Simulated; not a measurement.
# Er2B6Mo2, PBE: a self-consistent calculation at fixed positions

Program: an electronic-structure code (development build), plane waves with its own PAW datasets. The cell is disordered. It was generated, and needn't be a real material.

## Input

Lengths are in Å, energies in eV and positions fractional. Keys for the starting density, mixing and convergence are left out.

```yaml
crystal:
  lattice:
    - [5.217182, -0.88841, -0.180323]
    - [0.402999, 5.076111, 0.043786]
    - [0.565892, 1.685419, 4.219113]
  atoms:
    - { symbol: Er, position: [0.249051, 0.176191, 0.519041] }
    - { symbol: Er, position: [0.526547, 0.97316, 0.096878] }
    - { symbol: B, position: [0.460178, 0.448556, 0.016995] }
    - { symbol: B, position: [0.376234, 0.614857, 0.593553] }
    - { symbol: Mo, position: [0.779777, 0.87201, 0.630806] }
    - { symbol: Mo, position: [0.776544, 0.487071, 0.285425] }
    - { symbol: B, position: [0.963366, 0.111008, 0.951666] }
    - { symbol: B, position: [0.733249, 0.419344, 0.777739] }
    - { symbol: B, position: [0.111704, 0.684832, 0.842265] }
    - { symbol: B, position: [0.168072, 0.645504, 0.230329] }
kpoints:
  mp_grid: { grid: [4, 4, 4], shift: [0.5, 0.0, 0.0] }
magnetization:
  spin_polarized: false
scf:
  occupations: { method: fermi_dirac }
  lower_state_search: "off"
hamiltonian:
  pseudopotentials: { kind: paw }
  xc: pbe
basis:
  ecutwfc: 420
```

## Result

- Free energy: -35012.4361 eV per cell, -3501.2436 eV per atom (its zero depends on the PAW datasets)
- Energy extrapolated to zero smearing: -35012.0252 eV per cell
- Valence electrons: 90
- k-points at the start of the run: 32
- Spin: not polarised

Electrons near each atom are the smooth valence density's integral over a sphere (radii in Å: Er 1.40, B 1.15, Mo 1.40). The spheres may overlap, only waves up to 11 Å⁻¹ are summed, and the values aren't ionic charges.

| Atom | Electrons |
|---|---|
| Er 1 | 20.60 |
| Er 2 | 20.81 |
| B 3 | 3.10 |
| B 4 | 2.95 |
| Mo 5 | 13.09 |
| Mo 6 | 13.05 |
| B 7 | 2.61 |
| B 8 | 3.17 |
| B 9 | 2.98 |
| B 10 | 3.08 |

Long-wave Fourier components of the smooth valence density, as its integral over the cell times exp(-iG·r), in electrons:

| h k l | d, Å | Re | Im |
|---|---|---|---|
| 1 0 0 | 5.262 | -13.4 | 3.81 |
| 0 1 0 | 4.673 | 16.6 | -4.24 |
| 0 0 1 | 4.216 | -8.23 | -7.24 |
| 0 1 1 | 3.998 | 1.77 | 15.6 |
| 1 -1 0 | 3.700 | 3.67 | -4.93 |
| 1 0 1 | 3.406 | -8.89 | 19.4 |
| 1 1 0 | 3.319 | -28.7 | -6.59 |
| 1 -1 -1 | 3.227 | -21.9 | -8.33 |
| 1 0 -1 | 3.185 | -15.9 | 1.71 |
| 1 1 1 | 3.141 | -4.18 | 10.8 |
| 0 1 -1 | 2.658 | 4.31 | 6.85 |
| 2 0 0 | 2.631 | -12.7 | -0.16 |
| 0 2 1 | 2.496 | 16.4 | -4.45 |
| 1 -1 1 | 2.480 | -27.8 | 20.8 |

This state isn't known to be the ground state.
